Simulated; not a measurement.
# LuS2Na, a composed functional: a self-consistent calculation at fixed positions

Program: an electronic-structure code (development build), plane waves with its own PAW datasets. The cell matches entry 4030533 of the Crystallography Open Database, at 1.049 times its volume per atom.

## Input

Lengths are in Å, energies in eV and positions fractional. Keys for the starting density, mixing and convergence are left out.

```yaml
crystal:
  lattice:
    - [1.975091, 3.420958, 0.0]
    - [-1.975091, 3.420958, 0.0]
    - [0.0, -2.280635, 6.674856]
  atoms:
    - { symbol: Lu, position: [0.0, 0.0, 0.0] }
    - { symbol: S, position: [0.25716, 0.25716, 0.77148] }
    - { symbol: S, position: [0.74284, 0.74284, 0.22852] }
    - { symbol: Na, position: [0.5, 0.5, 0.5] }
kpoints:
  mp_grid: { grid: [5, 5, 3], shift: [0.5, 0.5, 0.0] }
magnetization:
  spin_polarized: false
scf:
  occupations: { method: fermi_dirac }
  lower_state_search: "off"
hamiltonian:
  pseudopotentials: { kind: paw }
  xc: { exchange: r2scan, correlation: pbe }
basis:
  ecutwfc: 500
```

## Result

- Free energy: -18050.5999 eV per cell, -4512.6500 eV per atom (its zero depends on the PAW datasets)
- Energy extrapolated to zero smearing: -18050.5999 eV per cell
- Valence electrons: 46
- k-points at the start of the run: 24
- Spin: not polarised

Electrons near each atom are the smooth valence density's integral over a sphere (radii in Å: Lu 1.40, S 1.32, Na 1.40). The spheres may overlap, only waves up to 11 Å⁻¹ are summed, and the values aren't ionic charges.

| Atom | Electrons |
|---|---|
| Lu 1 | 22.73 |
| S 2 | 5.44 |
| S 3 | 5.44 |
| Na 4 | 8.23 |

Long-wave Fourier components of the smooth valence density, as its integral over the cell times exp(-iG·r), in electrons:

| h k l | d, Å | Re | Im |
|---|---|---|---|
| 0 0 1 | 6.675 | 15.8 | 0.00 |
| 0 1 0 | 3.372 | 11.0 | 0.00 |
| 1 1 -1 | 3.372 | 11.0 | 0.00 |
| 1 0 0 | 3.372 | 11.0 | 0.00 |
| 0 0 2 | 3.337 | 18.9 | 0.00 |
| 0 1 -1 | 3.237 | 18.6 | 0.00 |
| 1 0 -1 | 3.237 | 18.6 | 0.00 |
| 1 1 0 | 3.237 | 18.6 | 0.00 |
| 1 1 -2 | 2.825 | 27.8 | 0.00 |
| 0 1 1 | 2.825 | 27.8 | 0.00 |
| 1 0 1 | 2.825 | 27.8 | 0.00 |
| 0 1 -2 | 2.601 | 8.49 | 0.00 |
| 1 0 -2 | 2.601 | 8.49 | 0.00 |
| 1 1 1 | 2.601 | 8.49 | 0.00 |

This state isn't known to be the ground state.
